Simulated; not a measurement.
# BeK4As2, a composed functional: a self-consistent calculation at fixed positions

Program: an electronic-structure code (development build), plane waves with its own PAW datasets. The cell matches entry 8104384 of the Crystallography Open Database, at 0.974 times its volume per atom.

## Input

Lengths are in Å, energies in eV and positions fractional. Keys for the starting density, mixing and convergence are left out.

```yaml
crystal:
  lattice:
    - [2.815178, 4.876031, 0.0]
    - [-2.815178, 4.876031, 0.0]
    - [0.0, -3.250684, 8.523785]
  atoms:
    - { symbol: Be, position: [0.0, 0.0, 0.0] }
    - { symbol: K, position: [0.37615, 0.37615, 0.12845] }
    - { symbol: K, position: [0.62385, 0.62385, 0.87155] }
    - { symbol: As, position: [0.07985, 0.07985, 0.23955] }
    - { symbol: As, position: [0.92015, 0.92015, 0.76045] }
    - { symbol: K, position: [0.20833, 0.20833, 0.62499] }
    - { symbol: K, position: [0.79167, 0.79167, 0.37501] }
kpoints:
  mp_grid: { grid: [4, 4, 2], shift: [0.5, 0.5, 0.5] }
magnetization:
  spin_polarized: false
scf:
  occupations: { method: gaussian, width: 0.0416 }
  lower_state_search: "off"
hamiltonian:
  pseudopotentials: { kind: paw }
  xc: { exchange: { slater: 0.51, b88: 0.49 }, correlation: lda }
basis:
  ecutwfc: 420
```

## Result

- Free energy: -15885.7478 eV per cell, -2269.3925 eV per atom (its zero depends on the PAW datasets)
- Energy extrapolated to zero smearing: -15885.7478 eV per cell
- Valence electrons: 68
- k-points at the start of the run: 10
- Spin: not polarised

Electrons near each atom are the smooth valence density's integral over a sphere (radii in Å: Be 1.31, K 1.40, As 1.40). The spheres may overlap, only waves up to 11 Å⁻¹ are summed, and the values aren't ionic charges.

| Atom | Electrons |
|---|---|
| Be 1 | 2.16 |
| K 2 | 7.85 |
| K 3 | 7.85 |
| As 4 | 14.15 |
| As 5 | 14.15 |
| K 6 | 7.85 |
| K 7 | 7.85 |

Long-wave Fourier components of the smooth valence density, as its integral over the cell times exp(-iG·r), in electrons:

| h k l | d, Å | Re | Im |
|---|---|---|---|
| 0 0 1 | 8.524 | 3.38 | 0.00 |
| 1 0 0 | 4.790 | 17.7 | 0.00 |
| 0 1 0 | 4.790 | 17.7 | 0.00 |
| 1 1 -1 | 4.790 | 17.7 | 0.00 |
| 1 0 -1 | 4.556 | 3.39 | 0.00 |
| 0 1 -1 | 4.556 | 3.39 | 0.00 |
| 1 1 0 | 4.556 | 3.39 | 0.00 |
| 0 0 2 | 4.262 | -24.2 | 0.00 |
| 0 1 1 | 3.877 | -15.2 | 0.00 |
| 1 0 1 | 3.877 | -15.2 | 0.00 |
| 1 1 -2 | 3.877 | -15.2 | 0.00 |
| 0 1 -2 | 3.529 | 2.27 | 0.00 |
| 1 0 -2 | 3.529 | 2.27 | 0.00 |
| 1 1 1 | 3.529 | 2.27 | 0.00 |

This state isn't known to be the ground state.
